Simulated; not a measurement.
# H8Bi8, a composed functional: a self-consistent calculation at fixed positions

Program: an electronic-structure code (development build), plane waves with its own PAW datasets. The cell is a known structure type with other elements put in, then strained and with its atoms displaced. It was generated, and needn't be a real material.

## Input

Lengths are in Å, energies in eV and positions fractional. Keys for the starting density, mixing and convergence are left out.

```yaml
crystal:
  lattice:
    - [4.247874, 3.529752, -0.113739]
    - [4.155911, -3.418588, -0.044789]
    - [0.194122, 0.102061, -10.18482]
  atoms:
    - { symbol: H, position: [0.132476, 0.879175, 0.73162] }
    - { symbol: H, position: [0.881432, 0.092978, 0.224631] }
    - { symbol: H, position: [0.665867, 0.34062, 0.730052] }
    - { symbol: H, position: [0.350539, 0.630054, 0.224331] }
    - { symbol: H, position: [0.390612, 0.152443, 0.548648] }
    - { symbol: H, position: [0.594041, 0.855831, 0.053443] }
    - { symbol: H, position: [0.842342, 0.599101, 0.554105] }
    - { symbol: H, position: [0.151937, 0.387981, 0.053799] }
    - { symbol: Bi, position: [0.119364, 0.888993, 0.000528] }
    - { symbol: Bi, position: [0.900332, 0.104743, 0.490928] }
    - { symbol: Bi, position: [0.643178, 0.35305, 0.992172] }
    - { symbol: Bi, position: [0.350771, 0.641228, 0.500402] }
    - { symbol: Bi, position: [0.395287, 0.163959, 0.269882] }
    - { symbol: Bi, position: [0.604385, 0.862238, 0.771376] }
    - { symbol: Bi, position: [0.845515, 0.600606, 0.266029] }
    - { symbol: Bi, position: [0.138043, 0.403363, 0.770384] }
kpoints:
  mp_grid: { grid: [4, 4, 2], shift: [0.5, 0.0, 0.0] }
magnetization:
  spin_polarized: false
scf:
  occupations: { method: fermi_dirac }
  lower_state_search: "off"
hamiltonian:
  pseudopotentials: { kind: paw }
  xc: { exchange: b88, correlation: pbe }
total_charge: 1
basis:
  ecutwfc: 420
```

## Result

- Free energy: -99654.1381 eV per cell, -6228.3836 eV per atom (its zero depends on the PAW datasets)
- Energy extrapolated to zero smearing: -99654.0439 eV per cell
- Valence electrons: 127
- k-points at the start of the run: 16
- Spin: not polarised

Electrons near each atom are the smooth valence density's integral over a sphere (radii in Å: H 0.66, Bi 1.40). The spheres may overlap, only waves up to 11 Å⁻¹ are summed, and the values aren't ionic charges.

| Atom | Electrons |
|---|---|
| H 1 | 0.52 |
| H 2 | 0.52 |
| H 3 | 0.51 |
| H 4 | 0.51 |
| H 5 | 0.51 |
| H 6 | 0.51 |
| H 7 | 0.51 |
| H 8 | 0.51 |
| Bi 9 | 12.60 |
| Bi 10 | 12.61 |
| Bi 11 | 12.63 |
| Bi 12 | 12.63 |
| Bi 13 | 12.61 |
| Bi 14 | 12.60 |
| Bi 15 | 12.60 |
| Bi 16 | 12.61 |

Long-wave Fourier components of the smooth valence density, as its integral over the cell times exp(-iG·r), in electrons:

| h k l | d, Å | Re | Im |
|---|---|---|---|
| 0 0 1 | 10.178 | 0.58 | -0.20 |
| 1 0 0 | 5.421 | -0.67 | -0.74 |
| 0 1 0 | 5.285 | -1.72 | -0.86 |
| 0 0 2 | 5.089 | 0.70 | 10.3 |
| 1 0 1 | 4.865 | 2.70 | 3.02 |
| 1 0 -1 | 4.709 | -4.63 | 2.90 |
| 0 1 1 | 4.708 | -4.48 | -1.92 |
| 0 1 -1 | 4.673 | 4.71 | -2.79 |
| 1 1 0 | 4.199 | 2.00 | 0.75 |
| 1 1 1 | 3.934 | -0.27 | -1.16 |
| 1 1 -1 | 3.831 | -0.49 | 0.21 |
| 1 0 2 | 3.785 | 4.69 | -2.71 |
| 0 1 2 | 3.683 | 8.75 | 0.50 |
| 0 1 -2 | 3.650 | 5.09 | 0.93 |

This state isn't known to be the ground state.
